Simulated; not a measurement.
# KTe2Dy, a composed functional +U: a self-consistent calculation at fixed positions

Program: an electronic-structure code (development build), plane waves with its own PAW datasets. The cell is a known structure type with other elements put in, at an estimated volume. It was generated, and needn't be a real material.

## Input

Lengths are in Å, energies in eV and positions fractional. Keys for the starting density, mixing and convergence are left out.

```yaml
crystal:
  lattice:
    - [2.30798645, 3.99754558, 0.0]
    - [-2.30798645, 3.99754558, 0.0]
    - [-2.30798645, 1.33251219, 8.04923938]
  atoms:
    - { symbol: K, position: [0.5, 0.0, 0.5] }
    - { symbol: Te, position: [0.26018, 0.47964, 0.78054] }
    - { symbol: Te, position: [0.73982, 0.52036, 0.21946] }
    - { symbol: Dy, position: [0.0, 0.0, 0.0] }
kpoints:
  mp_grid: { grid: [5, 5, 3], shift: [0.0, 0.0, 0.5] }
magnetization:
  spin_polarized: false
scf:
  occupations: { method: fermi_dirac }
hamiltonian:
  pseudopotentials: { kind: paw }
  xc: { exchange: rpw86, correlation: lyp }
  hubbard:
    projectors: all-electron-ortho-atomic
    sites: [{ species: Dy, l: f, u_eff: 3.19 }]
basis:
  ecutwfc: 420
```

## Result

- Free energy: -26274.8675 eV per cell, -6568.7169 eV per atom (its zero depends on the PAW datasets)
- Energy extrapolated to zero smearing: -26274.8004 eV per cell
- Valence electrons: 61
- k-points at the start of the run: 38 (the crystal's symmetry wasn't imposed)
- Spin: not polarised

Electrons near each atom are the smooth valence density's integral over a sphere (radii in Å: K 1.40, Te 1.40, Dy 1.40). The spheres may overlap, only waves up to 11 Å⁻¹ are summed, and the values aren't ionic charges.

| Atom | Electrons |
|---|---|
| K 1 | 7.85 |
| Te 2 | 14.21 |
| Te 3 | 14.21 |
| Dy 4 | 17.75 |

Eigenvalues of the Hubbard occupation matrices (for one spin):

- Dy 4 4f: 0.00 0.01 0.81 0.99 1.00 1.00 1.00

Long-wave Fourier components of the smooth valence density, as its integral over the cell times exp(-iG·r), in electrons:

| h k l | d, Å | Re | Im |
|---|---|---|---|
| 0 0 1 | 8.049 | 15.9 | 0.00 |
| 0 0 2 | 4.025 | -0.56 | 0.00 |
| 0 1 1 | 3.944 | 7.14 | 0.00 |
| 1 0 0 | 3.944 | 7.14 | 0.00 |
| 1 1 0 | 3.944 | 7.14 | 0.00 |
| 0 1 0 | 3.795 | -1.86 | 0.00 |
| 1 0 -1 | 3.795 | -1.86 | 0.00 |
| 1 1 1 | 3.795 | -1.86 | 0.00 |
| 0 1 2 | 3.333 | 39.0 | 0.00 |
| 1 0 1 | 3.333 | 39.0 | 0.00 |
| 1 1 -1 | 3.333 | 39.0 | 0.00 |
| 0 1 -1 | 3.079 | 1.61 | 0.00 |
| 1 0 -2 | 3.079 | 1.62 | 0.00 |
| 1 1 2 | 3.079 | 1.61 | 0.00 |

This state isn't known to be the ground state.
